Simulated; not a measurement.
# Si4Sn2, r2SCAN: a self-consistent calculation at fixed positions

Program: an electronic-structure code (development build), plane waves with its own PAW datasets. The cell is a known structure type with other elements put in, at an estimated volume. It was generated, and needn't be a real material.

## Input

Lengths are in Å, energies in eV and positions fractional. Keys for the starting density, mixing and convergence are left out.

```yaml
crystal:
  lattice:
    - [0.0, 3.946982, 0.0]
    - [3.946982, 0.0, 0.0]
    - [1.973491, 1.973491, -6.511691]
  atoms:
    - { symbol: Si, position: [0.4167, 0.4167, 0.1666] }
    - { symbol: Si, position: [0.1667, 0.6667, 0.6666] }
    - { symbol: Si, position: [0.3333, 0.8333, 0.3334] }
    - { symbol: Si, position: [0.5833, 0.5833, 0.8334] }
    - { symbol: Sn, position: [0.0, 0.0, 0.0] }
    - { symbol: Sn, position: [0.75, 0.25, 0.5] }
kpoints:
  mp_grid: { grid: [5, 5, 3], shift: [0.0, 0.0, 0.0] }
magnetization:
  spin_polarized: false
scf:
  occupations: { method: fermi_dirac, width: 0.0702 }
  lower_state_search: "off"
hamiltonian:
  pseudopotentials: { kind: paw }
  xc: r2scan
basis:
  ecutwfc: 500
```

## Result

- Free energy: -14628.9480 eV per cell, -2438.1580 eV per atom (its zero depends on the PAW datasets)
- Energy extrapolated to zero smearing: -14628.9249 eV per cell
- Valence electrons: 44
- k-points at the start of the run: 24
- Spin: not polarised

Electrons near each atom are the smooth valence density's integral over a sphere (radii in Å: Si 1.40, Sn 1.40). The spheres may overlap, only waves up to 11 Å⁻¹ are summed, and the values aren't ionic charges.

| Atom | Electrons |
|---|---|
| Si 1 | 3.88 |
| Si 2 | 3.88 |
| Si 3 | 3.88 |
| Si 4 | 3.88 |
| Sn 5 | 12.29 |
| Sn 6 | 12.29 |

Long-wave Fourier components of the smooth valence density, as its integral over the cell times exp(-iG·r), in electrons:

| h k l | d, Å | Re | Im |
|---|---|---|---|
| 0 1 0 | 3.777 | 6.52 | -6.52 |
| 0 1 1 | 3.777 | 6.52 | 6.52 |
| 1 0 0 | 3.777 | 6.52 | 6.52 |
| 1 0 1 | 3.777 | 6.52 | -6.52 |
| 0 0 2 | 3.256 | 14.7 | 0.00 |
| 0 1 2 | 2.920 | 7.95 | -7.95 |
| 0 1 -1 | 2.920 | 7.95 | 7.95 |
| 1 0 2 | 2.920 | 7.95 | 7.95 |
| 1 0 -1 | 2.920 | 7.95 | -7.95 |
| 1 1 0 | 2.565 | 15.3 | 0.00 |
| 1 1 2 | 2.565 | 15.3 | 0.00 |
| 1 -1 1 | 2.565 | 15.3 | 0.00 |
| 1 -1 -1 | 2.565 | 15.3 | 0.00 |
| 0 1 3 | 2.174 | 6.08 | 6.08 |

This state isn't known to be the ground state.
